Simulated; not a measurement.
# P4Mo4Rh4, a composed functional: a self-consistent calculation at fixed positions

Program: an electronic-structure code (development build), plane waves with its own PAW datasets. The cell is a known structure type with other elements put in, at an estimated volume. It was generated, and needn't be a real material.

## Input

Lengths are in Å, energies in eV and positions fractional. Keys for the starting density, mixing and convergence are left out.

```yaml
crystal:
  lattice:
    - [5.979676, 0.0, 0.0]
    - [0.0, 3.817769, 0.0]
    - [0.0, 0.0, 6.879862]
  atoms:
    - { symbol: P, position: [0.7567, 0.25, 0.3823] }
    - { symbol: P, position: [0.7433, 0.75, 0.8823] }
    - { symbol: P, position: [0.2567, 0.25, 0.1177] }
    - { symbol: P, position: [0.2433, 0.75, 0.6177] }
    - { symbol: Mo, position: [0.0262, 0.25, 0.8295] }
    - { symbol: Mo, position: [0.4738, 0.75, 0.3295] }
    - { symbol: Mo, position: [0.5262, 0.25, 0.6705] }
    - { symbol: Mo, position: [0.9738, 0.75, 0.1705] }
    - { symbol: Rh, position: [0.1418, 0.25, 0.4325] }
    - { symbol: Rh, position: [0.3582, 0.75, 0.9325] }
    - { symbol: Rh, position: [0.6418, 0.25, 0.0675] }
    - { symbol: Rh, position: [0.8582, 0.75, 0.5675] }
kpoints:
  mp_grid: { grid: [3, 5, 3], shift: [0.5, 0.5, 0.0] }
magnetization:
  spin_polarized: false
scf:
  occupations: { method: fermi_dirac, width: 0.0521 }
  lower_state_search: "off"
hamiltonian:
  pseudopotentials: { kind: paw }
  xc: { exchange: slater, correlation: none }
basis:
  ecutwfc: 420
```

## Result

- Free energy: -46381.7852 eV per cell, -3865.1488 eV per atom (its zero depends on the PAW datasets)
- Energy extrapolated to zero smearing: -46381.7637 eV per cell
- Valence electrons: 144
- k-points at the start of the run: 12
- Spin: not polarised

Electrons near each atom are the smooth valence density's integral over a sphere (radii in Å: P 1.39, Mo 1.40, Rh 1.40). The spheres may overlap, only waves up to 11 Å⁻¹ are summed, and the values aren't ionic charges.

| Atom | Electrons |
|---|---|
| P 1 | 5.56 |
| P 2 | 5.56 |
| P 3 | 5.56 |
| P 4 | 5.56 |
| Mo 5 | 12.83 |
| Mo 6 | 12.83 |
| Mo 7 | 12.83 |
| Mo 8 | 12.83 |
| Rh 9 | 16.93 |
| Rh 10 | 16.93 |
| Rh 11 | 16.93 |
| Rh 12 | 16.93 |

Long-wave Fourier components of the smooth valence density, as its integral over the cell times exp(-iG·r), in electrons:

| h k l | d, Å | Re | Im |
|---|---|---|---|
| 1 0 1 | 4.513 | -11.7 | 0.00 |
| 1 0 -1 | 4.513 | -11.7 | 0.00 |
| 0 0 2 | 3.440 | 13.3 | 0.00 |
| 0 1 1 | 3.338 | 5.02 | 0.00 |
| 0 1 -1 | 3.338 | -5.02 | 0.00 |
| 2 0 0 | 2.990 | 13.2 | 0.00 |
| 1 0 2 | 2.982 | 22.2 | 0.00 |
| 1 0 -2 | 2.982 | -22.2 | 0.00 |
| 1 1 1 | 2.915 | 22.2 | 0.00 |
| 1 1 -1 | 2.915 | 22.2 | 0.00 |
| 1 -1 1 | 2.915 | -22.2 | 0.00 |
| 1 -1 -1 | 2.915 | -22.2 | 0.00 |
| 2 0 1 | 2.742 | -7.72 | 0.00 |
| 2 0 -1 | 2.742 | 7.72 | 0.00 |

This state isn't known to be the ground state.
